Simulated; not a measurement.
# O4Au2In2Sn2Na2N2, a composed functional: a self-consistent calculation at fixed positions

Program: an electronic-structure code (development build), plane waves with its own PAW datasets. The cell is a stack of two films. It was generated, and needn't be a real material.

## Input

Lengths are in Å, energies in eV and positions fractional. Keys for the starting density, mixing and convergence are left out.

```yaml
crystal:
  lattice:
    - [11.595513, -0.093641, -0.06269]
    - [0.026646, -3.292247, -0.006494]
    - [-0.034141, 0.012429, 6.289644]
  atoms:
    - { symbol: O, position: [0.801255, 0.714639, 0.388567] }
    - { symbol: O, position: [0.269228, 0.716157, 0.1001] }
    - { symbol: O, position: [0.122365, 0.830257, 0.459492] }
    - { symbol: O, position: [0.621466, 0.763411, 0.072703] }
    - { symbol: Au, position: [0.961986, 0.770298, 0.436135] }
    - { symbol: Au, position: [0.463038, 0.884765, 0.068351] }
    - { symbol: In, position: [0.715059, 0.239346, 0.243315] }
    - { symbol: In, position: [0.20138, 0.327672, 0.263466] }
    - { symbol: Sn, position: [0.100813, 0.441594, 0.595172] }
    - { symbol: Sn, position: [0.568155, 0.467391, 0.615136] }
    - { symbol: Na, position: [0.334111, 0.896143, 0.735939] }
    - { symbol: Na, position: [0.845775, 0.374004, 0.904387] }
    - { symbol: "N", position: [0.201957, 0.302682, 0.84917] }
    - { symbol: "N", position: [0.680457, 0.828376, 0.755251] }
kpoints:
  mp_grid: { grid: [2, 6, 3], shift: [0.5, 0.0, 0.0] }
magnetization:
  spin_polarized: false
scf:
  occupations: { method: fermi_dirac }
  lower_state_search: "off"
hamiltonian:
  pseudopotentials: { kind: paw }
  xc: { exchange: rpw86, correlation: pbe }
basis:
  ecutwfc: 420
```

## Result

- Free energy: -55933.7732 eV per cell, -3995.2695 eV per atom (its zero depends on the PAW datasets)
- Energy extrapolated to zero smearing: -55933.6761 eV per cell
- Valence electrons: 144
- k-points at the start of the run: 18
- Spin: not polarised

Electrons near each atom are the smooth valence density's integral over a sphere (radii in Å: O 0.95, Au 1.40, In 1.40, Sn 1.40, Na 1.40, N 1.02). The spheres may overlap, only waves up to 11 Å⁻¹ are summed, and the values aren't ionic charges.

| Atom | Electrons |
|---|---|
| O 1 | 5.74 |
| O 2 | 5.66 |
| O 3 | 6.33 |
| O 4 | 5.67 |
| Au 5 | 18.70 |
| Au 6 | 17.98 |
| In 7 | 11.60 |
| In 8 | 12.01 |
| Sn 9 | 14.47 |
| Sn 10 | 12.39 |
| Na 11 | 8.57 |
| Na 12 | 8.27 |
| N 13 | 4.62 |
| N 14 | 4.60 |

Long-wave Fourier components of the smooth valence density, as its integral over the cell times exp(-iG·r), in electrons:

| h k l | d, Å | Re | Im |
|---|---|---|---|
| 1 0 0 | 11.594 | 0.58 | -2.87 |
| 0 0 1 | 6.289 | -10.8 | -10.6 |
| 2 0 0 | 5.797 | -1.26 | -14.0 |
| 1 0 -1 | 5.553 | -37.9 | 2.91 |
| 1 0 1 | 5.503 | -29.2 | -5.87 |
| 2 0 -1 | 4.286 | -12.8 | 9.86 |
| 2 0 1 | 4.240 | -11.9 | 23.3 |
| 3 0 0 | 3.865 | -9.29 | 3.43 |
| 3 0 -1 | 3.309 | -7.53 | -4.22 |
| 0 1 0 | 3.292 | -7.28 | 17.4 |
| 3 0 1 | 3.277 | -12.7 | 3.30 |
| 1 1 0 | 3.180 | -12.5 | -7.81 |
| 1 -1 0 | 3.153 | -13.0 | 0.30 |
| 0 0 2 | 3.145 | 4.96 | -8.43 |

This state isn't known to be the ground state.
